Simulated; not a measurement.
# K4ZnAs2, PBE: a self-consistent calculation at fixed positions

Program: an electronic-structure code (development build), plane waves with its own PAW datasets. The cell is strained, with displaced atoms. It was generated, and needn't be a real material.

## Input

Lengths are in Å, energies in eV and positions fractional. Keys for the starting density, mixing and convergence are left out.

```yaml
crystal:
  lattice:
    - [5.784477, -0.000926, -0.002892]
    - [2.891034, 5.011247, 0.000903]
    - [2.887338, 1.674328, 8.992925]
  atoms:
    - { symbol: K, position: [0.782236, 0.789133, 0.626646] }
    - { symbol: K, position: [0.205518, 0.228034, 0.369154] }
    - { symbol: K, position: [0.634225, 0.59492, 0.162179] }
    - { symbol: K, position: [0.402557, 0.396948, 0.832477] }
    - { symbol: Zn, position: [0.993901, 0.997166, 0.996912] }
    - { symbol: As, position: [0.910033, 0.909712, 0.264756] }
    - { symbol: As, position: [0.097662, 0.079007, 0.756287] }
kpoints:
  mp_grid: { grid: [4, 4, 2], shift: [0.0, 0.0, 0.0] }
magnetization:
  spin_polarized: false
scf:
  occupations: { method: fermi_dirac }
  lower_state_search: "off"
hamiltonian:
  pseudopotentials: { kind: paw }
  xc: pbe
basis:
  ecutwfc: 420
```

## Result

- Free energy: -19185.4926 eV per cell, -2740.7847 eV per atom (its zero depends on the PAW datasets)
- Energy extrapolated to zero smearing: -19185.4890 eV per cell
- Valence electrons: 78
- k-points at the start of the run: 20
- Spin: not polarised

Electrons near each atom are the smooth valence density's integral over a sphere (radii in Å: K 1.40, Zn 1.40, As 1.40). The spheres may overlap, only waves up to 11 Å⁻¹ are summed, and the values aren't ionic charges.

| Atom | Electrons |
|---|---|
| K 1 | 7.85 |
| K 2 | 7.83 |
| K 3 | 7.84 |
| K 4 | 7.84 |
| Zn 5 | 11.43 |
| As 6 | 13.98 |
| As 7 | 14.13 |

Long-wave Fourier components of the smooth valence density, as its integral over the cell times exp(-iG·r), in electrons:

| h k l | d, Å | Re | Im |
|---|---|---|---|
| 0 0 1 | 8.994 | 7.70 | 0.23 |
| 1 0 0 | 4.928 | 25.0 | 1.19 |
| 0 1 0 | 4.927 | 24.1 | 0.56 |
| 1 1 1 | 4.925 | 27.8 | 0.24 |
| 0 1 1 | 4.699 | 12.3 | 0.51 |
| 1 1 0 | 4.697 | 11.9 | 0.60 |
| 1 0 1 | 4.695 | 14.5 | -1.48 |
| 0 0 2 | 4.497 | -22.1 | 3.52 |
| 1 0 -1 | 4.025 | -9.31 | 1.32 |
| 0 1 -1 | 4.021 | -7.24 | -1.89 |
| 1 1 2 | 4.021 | -8.09 | 3.03 |
| 0 1 2 | 3.674 | 11.2 | 2.80 |
| 1 1 -1 | 3.672 | 10.7 | -2.79 |
| 1 0 2 | 3.670 | 12.2 | 3.59 |

This state isn't known to be the ground state.
